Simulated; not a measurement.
# FeSiCu2S4, PBEsol: a self-consistent calculation at fixed positions

Program: an electronic-structure code (development build), plane waves with its own PAW datasets. The cell is a known structure type with other elements put in, then strained and with its atoms displaced. It was generated, and needn't be a real material.

## Input

Lengths are in Å, energies in eV and positions fractional. Keys for the starting density, mixing and convergence are left out.

```yaml
crystal:
  lattice:
    - [-0.014353, 5.340667, 0.004927]
    - [5.336436, -0.014353, 0.004426]
    - [2.656695, 2.658318, -5.238033]
  atoms:
    - { symbol: Fe, position: [0.003577, 0.99841, 0.993552], spin: 4, spin_axis: [0.31875, 0.70801, -0.63017] }
    - { symbol: Si, position: [0.495665, 0.476182, 0.99435] }
    - { symbol: Cu, position: [0.309224, 0.74931, 0.466201], spin: 1, spin_axis: [-0.45122, 0.09567, 0.88727] }
    - { symbol: Cu, position: [0.724786, 0.246227, 0.5179], spin: 1, spin_axis: [0.31875, 0.70801, -0.63017] }
    - { symbol: S, position: [0.372083, 0.369592, 0.731279] }
    - { symbol: S, position: [0.625719, 0.109662, 0.258059] }
    - { symbol: S, position: [0.852942, 0.897292, 0.751466] }
    - { symbol: S, position: [0.094375, 0.621333, 0.29734] }
kpoints:
  mp_grid: { grid: [4, 4, 4], shift: [0.5, 0.0, 0.0] }
magnetization:
  noncollinear: true
  spin_orbit: false
scf:
  occupations: { method: fermi_dirac }
hamiltonian:
  pseudopotentials: { kind: paw }
  xc: pbesol
basis:
  ecutwfc: 420
```

## Result

- Free energy: -21789.4536 eV per cell, -2723.6817 eV per atom (its zero depends on the PAW datasets)
- Energy extrapolated to zero smearing: -21789.4051 eV per cell
- Valence electrons: 82
- k-points at the start of the run: 32
- Spin: spinor wavefunctions
- Total spin moment of the cell: about (1.2, 2.7, -2.4) μB

Electrons near each atom are the smooth valence density's integral over a sphere (radii in Å: Fe 1.40, Si 1.40, Cu 1.40, S 1.32). The spheres may overlap, only waves up to 11 Å⁻¹ are summed, and the values aren't ionic charges. The spin moments are the program's own, under a smooth weight round each atom that overlaps its neighbours', so an atom can show some of a neighbour's spin and they needn't add up to the total.

| Atom | Electrons | Spin moment (x, y, z), μB |
|---|---|---|
| Fe 1 | 15.61 | 0.93, 2.08, -1.83 |
| Si 2 | 3.12 | 0.01, 0.01, -0.01 |
| Cu 3 | 19.08 | 0.03, 0.06, -0.06 |
| Cu 4 | 19.06 | 0.03, 0.07, -0.06 |
| S 5 | 5.62 | 0.03, 0.07, -0.06 |
| S 6 | 5.56 | 0.03, 0.07, -0.06 |
| S 7 | 5.40 | 0.04, 0.08, -0.07 |
| S 8 | 5.41 | 0.03, 0.06, -0.06 |

Long-wave Fourier components of the smooth valence density, as its integral over the cell times exp(-iG·r), in electrons:

| h k l | d, Å | Re | Im |
|---|---|---|---|
| 0 0 1 | 5.243 | -19.4 | -0.88 |
| 1 0 0 | 4.762 | 2.83 | 1.57 |
| 0 1 0 | 4.759 | 12.5 | -0.47 |
| 1 0 1 | 4.755 | 14.8 | 0.11 |
| 0 1 1 | 4.753 | 18.4 | 0.49 |
| 1 -1 0 | 3.785 | -16.3 | 3.79 |
| 1 1 1 | 3.765 | -17.3 | 1.34 |
| 1 -1 -1 | 3.069 | 40.4 | -15.9 |
| 1 -1 1 | 3.069 | 41.4 | 8.61 |
| 1 1 0 | 3.062 | 39.6 | 8.10 |
| 1 1 2 | 3.054 | 41.3 | -9.22 |
| 1 0 -1 | 2.927 | 21.6 | -1.57 |
| 0 1 -1 | 2.926 | 5.67 | -0.57 |
| 1 0 2 | 2.922 | 12.4 | 1.14 |

This state isn't known to be the ground state.
